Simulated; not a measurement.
# PbTe, r2SCAN: a self-consistent calculation at fixed positions

Program: an electronic-structure code (development build), plane waves with its own PAW datasets. The cell matches entry 7222867 of the Crystallography Open Database, at 1.175 times its volume per atom.

## Input

Lengths are in Å, energies in eV and positions fractional. Keys for the starting density, mixing and convergence are left out.

```yaml
crystal:
  lattice:
    - [0.0, 3.24815, 3.24815]
    - [3.24815, 0.0, 3.24815]
    - [3.24815, 3.24815, 0.0]
  atoms:
    - { symbol: Pb, position: [0.0, 0.0, 0.0] }
    - { symbol: Te, position: [0.5, 0.5, 0.5] }
kpoints:
  mp_grid: { grid: [5, 5, 5], shift: [0.0, 0.0, 0.0] }
magnetization:
  spin_polarized: false
scf:
  occupations: { method: fermi_dirac }
  lower_state_search: "off"
hamiltonian:
  pseudopotentials: { kind: paw }
  xc: r2scan
basis:
  ecutwfc: 500
```

## Result

- Free energy: -18916.6837 eV per cell, -9458.3418 eV per atom (its zero depends on the PAW datasets)
- Energy extrapolated to zero smearing: -18916.6836 eV per cell
- Valence electrons: 30
- k-points at the start of the run: 10
- Spin: not polarised

Electrons near each atom are the smooth valence density's integral over a sphere (radii in Å: Pb 1.40, Te 1.40). The spheres may overlap, only waves up to 11 Å⁻¹ are summed, and the values aren't ionic charges.

| Atom | Electrons |
|---|---|
| Pb 1 | 11.86 |
| Te 2 | 14.13 |

Long-wave Fourier components of the smooth valence density, as its integral over the cell times exp(-iG·r), in electrons:

| h k l | d, Å | Re | Im |
|---|---|---|---|
| 0 1 0 | 3.751 | -2.12 | 0.00 |
| 1 0 0 | 3.751 | -2.12 | 0.00 |
| 0 0 1 | 3.751 | -2.12 | 0.00 |
| 1 1 1 | 3.751 | -2.12 | 0.00 |
| 1 1 0 | 3.248 | 18.1 | 0.00 |
| 0 1 1 | 3.248 | 18.1 | 0.00 |
| 1 0 1 | 3.248 | 18.1 | 0.00 |
| 0 1 -1 | 2.297 | 12.5 | 0.00 |
| 1 0 -1 | 2.297 | 12.5 | 0.00 |
| 1 2 1 | 2.297 | 12.5 | 0.00 |
| 1 -1 0 | 2.297 | 12.5 | 0.00 |
| 2 1 1 | 2.297 | 12.5 | 0.00 |
| 1 1 2 | 2.297 | 12.5 | 0.00 |
| 1 2 0 | 1.959 | -1.61 | 0.00 |

This state isn't known to be the ground state.
